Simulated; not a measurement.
# Au3Cr4, PBE: a self-consistent calculation at fixed positions

Program: an electronic-structure code (development build), plane waves with its own PAW datasets. The cell is a crystal's, with a point defect. It was generated, and needn't be a real material.

## Input

Lengths are in Å, energies in eV and positions fractional. Keys for the starting density, mixing and convergence are left out.

```yaml
crystal:
  lattice:
    - [5.036788, 0.037538, 0.034816]
    - [0.037538, 4.902862, 0.069061]
    - [0.034816, 0.069061, 5.010329]
  atoms:
    - { symbol: Au, position: [0.16365, 0.138363, 0.129993] }
    - { symbol: Au, position: [0.31576, 0.88449, 0.641562] }
    - { symbol: Au, position: [0.839083, 0.654099, 0.374274] }
    - { symbol: Cr, position: [0.833079, 0.845984, 0.854604] }
    - { symbol: Cr, position: [0.655398, 0.139495, 0.305118] }
    - { symbol: Cr, position: [0.290678, 0.648077, 0.1658] }
    - { symbol: Cr, position: [0.177957, 0.378846, 0.616444] }
kpoints:
  mp_grid: { grid: [4, 4, 4], shift: [0.5, 0.0, 0.0] }
magnetization:
  spin_polarized: false
scf:
  occupations: { method: fermi_dirac }
  lower_state_search: "off"
hamiltonian:
  pseudopotentials: { kind: paw }
  xc: pbe
basis:
  ecutwfc: 420
```

## Result

- Free energy: -52951.4722 eV per cell, -7564.4960 eV per atom (its zero depends on the PAW datasets)
- Energy extrapolated to zero smearing: -52951.2388 eV per cell
- Valence electrons: 113
- k-points at the start of the run: 32
- Spin: not polarised

Electrons near each atom are the smooth valence density's integral over a sphere (radii in Å: Au 1.40, Cr 1.40). The spheres may overlap, only waves up to 11 Å⁻¹ are summed, and the values aren't ionic charges.

| Atom | Electrons |
|---|---|
| Au 1 | 18.08 |
| Au 2 | 18.05 |
| Au 3 | 18.08 |
| Cr 4 | 13.12 |
| Cr 5 | 13.16 |
| Cr 6 | 13.39 |
| Cr 7 | 13.32 |

Long-wave Fourier components of the smooth valence density, as its integral over the cell times exp(-iG·r), in electrons:

| h k l | d, Å | Re | Im |
|---|---|---|---|
| 1 0 0 | 5.036 | 11.7 | -16.7 |
| 0 0 1 | 5.008 | -9.83 | -14.5 |
| 0 1 0 | 4.901 | 11.5 | 13.3 |
| 1 0 1 | 3.575 | 11.2 | -3.00 |
| 0 1 1 | 3.553 | 0.02 | 2.72 |
| 1 1 0 | 3.539 | -15.1 | 1.01 |
| 1 0 -1 | 3.527 | -4.07 | -4.19 |
| 1 -1 0 | 3.487 | 2.90 | -0.04 |
| 0 1 -1 | 3.455 | 17.2 | -8.18 |
| 1 1 1 | 2.931 | 13.6 | -3.80 |
| 1 -1 -1 | 2.876 | 18.8 | 3.06 |
| 1 1 -1 | 2.851 | 7.75 | 6.18 |
| 1 -1 1 | 2.848 | 10.2 | 9.32 |
| 2 0 0 | 2.518 | -34.7 | 4.30 |

This state isn't known to be the ground state.
